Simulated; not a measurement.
# I6Cs2Pt, a composed functional: a self-consistent calculation at fixed positions

Program: an electronic-structure code (development build), plane waves with its own PAW datasets. The cell is strained, with displaced atoms. It was generated, and needn't be a real material. It carries a charge of -2 e.

## Input

Lengths are in Å, energies in eV and positions fractional. Keys for the starting density, mixing and convergence are left out.

```yaml
crystal:
  lattice:
    - [0.066734, 5.409992, 5.556619]
    - [5.519027, 0.048328, 5.575026]
    - [5.49249, 5.401861, 0.074865]
  atoms:
    - { symbol: I, position: [0.252769, 0.24552, 0.696724] }
    - { symbol: I, position: [0.776521, 0.783363, 0.222859] }
    - { symbol: I, position: [0.769584, 0.262273, 0.199292] }
    - { symbol: I, position: [0.226588, 0.768395, 0.77599] }
    - { symbol: I, position: [0.189702, 0.77209, 0.252391] }
    - { symbol: I, position: [0.762906, 0.28428, 0.705901] }
    - { symbol: Cs, position: [0.262851, 0.225547, 0.256267] }
    - { symbol: Cs, position: [0.762195, 0.763174, 0.716283] }
    - { symbol: Pt, position: [0.02086, 0.988195, 0.985264] }
kpoints:
  mp_grid: { grid: [3, 3, 3], shift: [0.5, 0.5, 0.0] }
magnetization:
  spin_polarized: false
scf:
  occupations: { method: fermi_dirac }
  lower_state_search: "off"
hamiltonian:
  pseudopotentials: { kind: paw }
  xc: { exchange: r2scan, correlation: pbesol }
total_charge: -2
basis:
  ecutwfc: 500
```

## Result

- Free energy: -69158.7177 eV per cell, -7684.3020 eV per atom (its zero depends on the PAW datasets)
- Energy extrapolated to zero smearing: -69158.6585 eV per cell
- Valence electrons: 140
- k-points at the start of the run: 14
- Spin: not polarised

Electrons near each atom are the smooth valence density's integral over a sphere (radii in Å: I 1.40, Cs 1.40, Pt 1.40). The spheres may overlap, only waves up to 11 Å⁻¹ are summed, and the values aren't ionic charges.

| Atom | Electrons |
|---|---|
| I 1 | 15.27 |
| I 2 | 15.35 |
| I 3 | 15.26 |
| I 4 | 15.42 |
| I 5 | 15.43 |
| I 6 | 15.24 |
| Cs 7 | 6.75 |
| Cs 8 | 6.75 |
| Pt 9 | 17.64 |

Long-wave Fourier components of the smooth valence density, as the integral over the cell of the density times exp(-iG·r), in electrons:

| h k l | d, Å | Re | Im |
|---|---|---|---|
| 1 1 1 | 6.377 | 31.5 | 1.49 |
| 0 1 0 | 6.302 | 20.3 | 0.98 |
| 1 0 0 | 6.275 | 28.6 | -1.17 |
| 0 0 1 | 6.263 | 14.4 | 0.72 |
| 1 1 0 | 5.528 | 31.5 | 1.56 |
| 0 1 1 | 5.472 | 31.4 | 4.77 |
| 1 0 1 | 5.381 | 31.8 | -1.45 |
| 1 2 1 | 3.922 | -0.67 | 3.32 |
| 2 1 1 | 3.876 | 1.08 | -6.66 |
| 1 0 -1 | 3.856 | -1.52 | 5.78 |
| 1 1 2 | 3.851 | -3.18 | 2.79 |
| 0 1 -1 | 3.836 | -0.88 | 10.7 |
| 1 -1 0 | 3.823 | -0.87 | -13.9 |
| 2 2 1 | 3.349 | 11.3 | 1.49 |

This state isn't known to be the ground state.
